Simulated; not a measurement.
# O, r2SCAN: a self-consistent calculation at fixed positions

Program: an electronic-structure code (development build), plane waves with its own PAW datasets. The system is an isolated atom, molecule or cluster in a periodic box.

## Input

Lengths are in Å, energies in eV and positions fractional. Keys for the starting density, mixing and convergence are left out.

```yaml
crystal:
  lattice:
    - [10.458478, 0.0, 0.0]
    - [0.0, 9.265238, 0.0]
    - [0.0, 0.0, 10.97423]
  atoms:
    - { symbol: O, position: [0.258812, 0.75285, 0.385868] }
kpoints:
  mp_grid: { grid: [1, 1, 1], shift: [0.0, 0.0, 0.0] }
magnetization:
  spin_polarized: false
scf:
  occupations: { method: fermi_dirac }
  lower_state_search: "off"
hamiltonian:
  pseudopotentials: { kind: paw }
  xc: r2scan
basis:
  ecutwfc: 500
```

## Result

- Free energy: -560.6442 eV per cell, -560.6442 eV per atom (its zero depends on the PAW datasets)
- Energy extrapolated to zero smearing: -560.4533 eV per cell
- Valence electrons: 6
- k-points at the start of the run: 1
- Spin: not polarised

Electrons near each atom are the smooth valence density's integral over a sphere (radii in Å: O 0.95). The spheres may overlap, only waves up to 11 Å⁻¹ are summed, and the values aren't ionic charges.

| Atom | Electrons |
|---|---|
| O 1 | 5.02 |

Long-wave Fourier components of the smooth valence density, as its integral over the cell times exp(-iG·r), in electrons:

| h k l | d, Å | Re | Im |
|---|---|---|---|
| 0 0 1 | 10.974 | -4.39 | -3.83 |
| 1 0 0 | 10.459 | -0.32 | -5.80 |
| 0 1 0 | 9.265 | 0.10 | 5.76 |
| 1 0 1 | 7.571 | -3.47 | 4.45 |
| 1 0 -1 | 7.571 | 3.94 | 4.04 |
| 0 1 1 | 7.080 | 3.60 | -4.28 |
| 0 1 -1 | 7.080 | -3.75 | -4.15 |
| 1 1 0 | 6.935 | 5.57 | -0.41 |
| 1 -1 0 | 6.935 | -5.58 | 0.21 |
| 1 1 1 | 5.863 | -4.34 | -3.26 |
| 1 1 -1 | 5.863 | -3.82 | 3.86 |
| 1 -1 1 | 5.863 | 4.22 | 3.41 |
| 1 -1 -1 | 5.863 | 3.95 | -3.72 |
| 0 0 2 | 5.487 | 0.73 | 5.30 |

This state isn't known to be the ground state.
